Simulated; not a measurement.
# Ni4Hg2, a composed functional: a self-consistent calculation at fixed positions

Program: an electronic-structure code (development build), plane waves with its own PAW datasets. The cell is a known structure type with other elements put in, at an estimated volume. It was generated, and needn't be a real material.

## Input

Lengths are in Å, energies in eV and positions fractional. Keys for the starting density, mixing and convergence are left out.

```yaml
crystal:
  lattice:
    - [0.0, 3.657421, 3.657421]
    - [3.657421, 0.0, 3.657421]
    - [3.657421, 3.657421, 0.0]
  atoms:
    - { symbol: Ni, position: [0.625, 0.625, 0.625] }
    - { symbol: Ni, position: [0.125, 0.625, 0.625] }
    - { symbol: Ni, position: [0.625, 0.625, 0.125] }
    - { symbol: Ni, position: [0.625, 0.125, 0.625] }
    - { symbol: Hg, position: [0.0, 0.0, 0.0] }
    - { symbol: Hg, position: [0.25, 0.25, 0.25] }
kpoints:
  mp_grid: { grid: [4, 4, 4], shift: [0.0, 0.0, 0.0] }
magnetization:
  spin_polarized: false
scf:
  occupations: { method: fermi_dirac, width: 0.0402 }
  lower_state_search: "off"
hamiltonian:
  pseudopotentials: { kind: paw }
  xc:
    exchange: { pbe: { weight: 1.0, kappa: 1.293, mu: 0.2153 } }
    correlation: pbe
basis:
  ecutwfc: 420
```

## Result

- Free energy: -50999.7715 eV per cell, -8499.9619 eV per atom (its zero depends on the PAW datasets)
- Energy extrapolated to zero smearing: -50999.7365 eV per cell
- Valence electrons: 112
- k-points at the start of the run: 8
- Spin: not polarised

Electrons near each atom are the smooth valence density's integral over a sphere (radii in Å: Ni 1.38, Hg 1.40). The spheres may overlap, only waves up to 11 Å⁻¹ are summed, and the values aren't ionic charges.

| Atom | Electrons |
|---|---|
| Ni 1 | 17.42 |
| Ni 2 | 17.42 |
| Ni 3 | 17.42 |
| Ni 4 | 17.42 |
| Hg 5 | 18.51 |
| Hg 6 | 18.51 |

Long-wave Fourier components of the smooth valence density, as its integral over the cell times exp(-iG·r), in electrons:

| h k l | d, Å | Re | Im |
|---|---|---|---|
| 0 0 1 | 4.223 | -6.36 | 6.36 |
| 0 1 0 | 4.223 | -6.36 | 6.36 |
| 1 0 0 | 4.223 | -6.36 | 6.36 |
| 1 1 1 | 4.223 | -6.36 | -6.36 |
| 1 1 2 | 2.586 | 21.7 | 0.00 |
| 1 -1 0 | 2.586 | 21.7 | 0.00 |
| 0 1 -1 | 2.586 | 21.7 | 0.00 |
| 1 0 -1 | 2.586 | 21.7 | 0.00 |
| 1 2 1 | 2.586 | 21.7 | 0.00 |
| 2 1 1 | 2.586 | 21.7 | 0.00 |
| 0 2 1 | 2.205 | 24.9 | 24.9 |
| 1 2 2 | 2.205 | 24.9 | -24.9 |
| 1 -1 1 | 2.205 | 24.9 | -24.9 |
| 1 -1 -1 | 2.205 | 24.9 | 24.9 |

This state isn't known to be the ground state.
